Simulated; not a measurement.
# Sc4Te4, PBE: a self-consistent calculation at fixed positions

Program: an electronic-structure code (development build), plane waves with its own PAW datasets. The cell is strained, with displaced atoms. It was generated, and needn't be a real material.

## Input

Lengths are in Å, energies in eV and positions fractional. Keys for the starting density, mixing and convergence are left out.

```yaml
crystal:
  lattice:
    - [6.169551, 3.537381, 0.010107]
    - [-2.05672, 3.537733, 0.021531]
    - [-0.009333, 0.035234, 6.707201]
  atoms:
    - { symbol: Sc, position: [0.999775, 0.959695, 0.966557] }
    - { symbol: Sc, position: [0.48258, 0.450948, 0.97519] }
    - { symbol: Sc, position: [0.955177, 0.954834, 0.480052] }
    - { symbol: Sc, position: [0.508205, 0.503236, 0.538265] }
    - { symbol: Te, position: [0.136763, 0.534503, 0.278287] }
    - { symbol: Te, position: [0.626076, 0.074343, 0.237109] }
    - { symbol: Te, position: [0.342366, 0.960503, 0.722729] }
    - { symbol: Te, position: [0.836803, 0.54061, 0.705668] }
kpoints:
  mp_grid: { grid: [3, 5, 3], shift: [0.0, 0.5, 0.0] }
magnetization:
  spin_polarized: false
scf:
  occupations: { method: fermi_dirac, width: 0.0312 }
  lower_state_search: "off"
hamiltonian:
  pseudopotentials: { kind: paw }
  xc: pbe
basis:
  ecutwfc: 420
```

## Result

- Free energy: -36468.8922 eV per cell, -4558.6115 eV per atom (its zero depends on the PAW datasets)
- Energy extrapolated to zero smearing: -36468.8823 eV per cell
- Valence electrons: 108
- k-points at the start of the run: 23
- Spin: not polarised

Electrons near each atom are the smooth valence density's integral over a sphere (radii in Å: Sc 1.40, Te 1.40). The spheres may overlap, only waves up to 11 Å⁻¹ are summed, and the values aren't ionic charges.

| Atom | Electrons |
|---|---|
| Sc 1 | 9.54 |
| Sc 2 | 9.70 |
| Sc 3 | 9.94 |
| Sc 4 | 9.89 |
| Te 5 | 14.30 |
| Te 6 | 14.32 |
| Te 7 | 14.40 |
| Te 8 | 14.49 |

Long-wave Fourier components of the smooth valence density, as its integral over the cell times exp(-iG·r), in electrons:

| h k l | d, Å | Re | Im |
|---|---|---|---|
| 1 0 0 | 7.112 | -1.47 | 1.79 |
| 0 0 1 | 6.707 | -7.69 | 4.09 |
| 1 0 1 | 4.886 | -2.83 | -4.94 |
| 1 0 -1 | 4.872 | -2.65 | -0.02 |
| 0 1 0 | 4.092 | -1.21 | 5.10 |
| 1 -1 0 | 3.556 | -1.25 | -11.3 |
| 2 0 0 | 3.556 | 16.7 | 2.74 |
| 1 1 0 | 3.538 | 7.32 | 10.2 |
| 0 1 1 | 3.510 | -3.71 | -5.78 |
| 0 1 -1 | 3.477 | 11.3 | -3.34 |
| 0 0 2 | 3.353 | -12.9 | -3.62 |
| 1 -1 -1 | 3.152 | -22.9 | -10.2 |
| 2 0 1 | 3.145 | -33.2 | -7.73 |
| 1 1 1 | 3.143 | 36.5 | 4.75 |

This state isn't known to be the ground state.
